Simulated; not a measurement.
# Pb2Cl2F2, RPBE: a self-consistent calculation at fixed positions

Program: an electronic-structure code (development build), plane waves with its own PAW datasets. The cell is strained, with displaced atoms. It was generated, and needn't be a real material.

## Input

Lengths are in Å, energies in eV and positions fractional. Keys for the starting density, mixing and convergence are left out.

```yaml
crystal:
  lattice:
    - [4.047822, 0.118905, -0.000251]
    - [0.118905, 4.011354, 0.018697]
    - [-0.000442, 0.032961, 7.080274]
  atoms:
    - { symbol: Pb, position: [0.026136, 0.455891, 0.219463] }
    - { symbol: Pb, position: [0.524842, 0.036722, 0.775286] }
    - { symbol: Cl, position: [0.013316, 0.434779, 0.646515] }
    - { symbol: Cl, position: [0.538462, 0.02842, 0.337828] }
    - { symbol: F, position: [0.497794, 0.483145, 0.002964] }
    - { symbol: F, position: [0.003236, 0.982971, 0.012203] }
kpoints:
  mp_grid: { grid: [5, 5, 3], shift: [0.5, 0.0, 0.5] }
magnetization:
  spin_polarized: false
scf:
  occupations: { method: fermi_dirac }
  lower_state_search: "off"
hamiltonian:
  pseudopotentials: { kind: paw }
  xc: rpbe
basis:
  ecutwfc: 420
```

## Result

- Free energy: -27634.9192 eV per cell, -4605.8199 eV per atom (its zero depends on the PAW datasets)
- Energy extrapolated to zero smearing: -27634.9192 eV per cell
- Valence electrons: 56
- k-points at the start of the run: 38
- Spin: not polarised

Electrons near each atom are the smooth valence density's integral over a sphere (radii in Å: Pb 1.40, Cl 1.28, F 0.96). The spheres may overlap, only waves up to 11 Å⁻¹ are summed, and the values aren't ionic charges.

| Atom | Electrons |
|---|---|
| Pb 1 | 11.82 |
| Pb 2 | 11.80 |
| Cl 3 | 6.29 |
| Cl 4 | 6.29 |
| F 5 | 6.70 |
| F 6 | 6.70 |

Long-wave Fourier components of the smooth valence density, as its integral over the cell times exp(-iG·r), in electrons:

| h k l | d, Å | Re | Im |
|---|---|---|---|
| 0 0 1 | 7.080 | 10.7 | -0.96 |
| 1 0 0 | 4.043 | 0.11 | 0.48 |
| 0 1 0 | 4.006 | 0.45 | -7.46 |
| 0 0 2 | 3.540 | -7.50 | -1.94 |
| 1 0 -1 | 3.511 | 1.39 | 9.47 |
| 1 0 1 | 3.510 | -1.67 | -10.6 |
| 0 1 1 | 3.501 | 0.25 | 10.0 |
| 0 1 -1 | 3.473 | -0.47 | -8.50 |
| 1 1 0 | 2.933 | -9.60 | 3.34 |
| 1 -1 0 | 2.765 | -8.48 | 2.96 |
| 1 1 1 | 2.716 | 10.0 | 1.25 |
| 1 1 -1 | 2.704 | 12.6 | 1.29 |
| 0 1 2 | 2.665 | -1.63 | 12.5 |
| 1 0 -2 | 2.664 | 2.16 | 9.92 |

This state isn't known to be the ground state.
